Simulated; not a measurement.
# BGeZn4Li, a composed functional: a self-consistent calculation at fixed positions

Program: an electronic-structure code (development build), plane waves with its own PAW datasets. The cell is a known structure type with other elements put in, at an estimated volume. It was generated, and needn't be a real material.

## Input

Lengths are in Å, energies in eV and positions fractional. Keys for the starting density, mixing and convergence are left out.

```yaml
crystal:
  lattice:
    - [-3.65676, 3.653316, 0.0]
    - [0.0, 3.653316, 3.95178]
    - [3.65676, 3.653316, 0.0]
  atoms:
    - { symbol: B, position: [0.254, 0.492, 0.254] }
    - { symbol: Ge, position: [0.75, 0.5, 0.75] }
    - { symbol: Zn, position: [0.615, 0.284, 0.101] }
    - { symbol: Zn, position: [0.101, 0.284, 0.615] }
    - { symbol: Zn, position: [0.857, 0.78, 0.857] }
    - { symbol: Zn, position: [0.363, 0.78, 0.363] }
    - { symbol: Li, position: [0.008, 0.984, 0.008] }
kpoints:
  mp_grid: { grid: [3, 3, 3], shift: [0, 0, 0] }
magnetization:
  spin_polarized: false
scf:
  occupations: { method: fermi_dirac }
hamiltonian:
  pseudopotentials: { kind: paw }
  xc:
    exchange: pbe
    correlation: pbe
    exx: { coeff: 0.273, omega: 0.216 }
basis:
  ecutwfc: 420
```

## Result

The hybrid ran on the mesh above. Its free energy and density were then corrected to a 4×5×4 mesh, by adding the change that a PBE run showed between the two meshes.

- Free energy: -17922.8461 eV per cell, -2560.4066 eV per atom (its zero depends on the PAW datasets)
- Valence electrons: 68
- k-points at the start of the run: 8
- Spin: not polarised

Electrons near each atom are the smooth valence density's integral over a sphere (radii in Å: B 1.15, Ge 1.40, Zn 1.40, Li 1.40). The spheres may overlap, only waves up to 11 Å⁻¹ are summed, and the values aren't ionic charges.

| Atom | Electrons |
|---|---|
| B 1 | 2.76 |
| Ge 2 | 14.44 |
| Zn 3 | 11.87 |
| Zn 4 | 11.87 |
| Zn 5 | 11.58 |
| Zn 6 | 11.58 |
| Li 7 | 4.82 |

Long-wave Fourier components of the smooth valence density, as its integral over the cell times exp(-iG·r), in electrons:

| h k l | d, Å | Re | Im |
|---|---|---|---|
| 0 0 1 | 4.326 | 2.57 | 10.2 |
| 0 1 1 | 4.326 | 2.57 | -10.2 |
| 1 0 0 | 4.326 | 2.57 | 10.2 |
| 1 1 0 | 4.326 | 2.57 | -10.2 |
| 0 1 0 | 3.952 | -11.5 | 0.21 |
| 1 0 -1 | 3.657 | 15.0 | 0.00 |
| 1 1 1 | 3.653 | 15.0 | 0.00 |
| 1 1 -1 | 2.684 | -2.07 | 31.0 |
| 1 -1 -1 | 2.684 | -2.07 | -31.0 |
| 1 0 1 | 2.683 | -14.7 | 30.9 |
| 1 2 1 | 2.683 | -14.7 | -30.9 |
| 0 1 2 | 2.584 | -19.0 | 0.00 |
| 2 1 0 | 2.584 | -19.0 | 0.00 |
| 0 1 -1 | 2.347 | 1.14 | 7.20 |

This state isn't known to be the ground state.
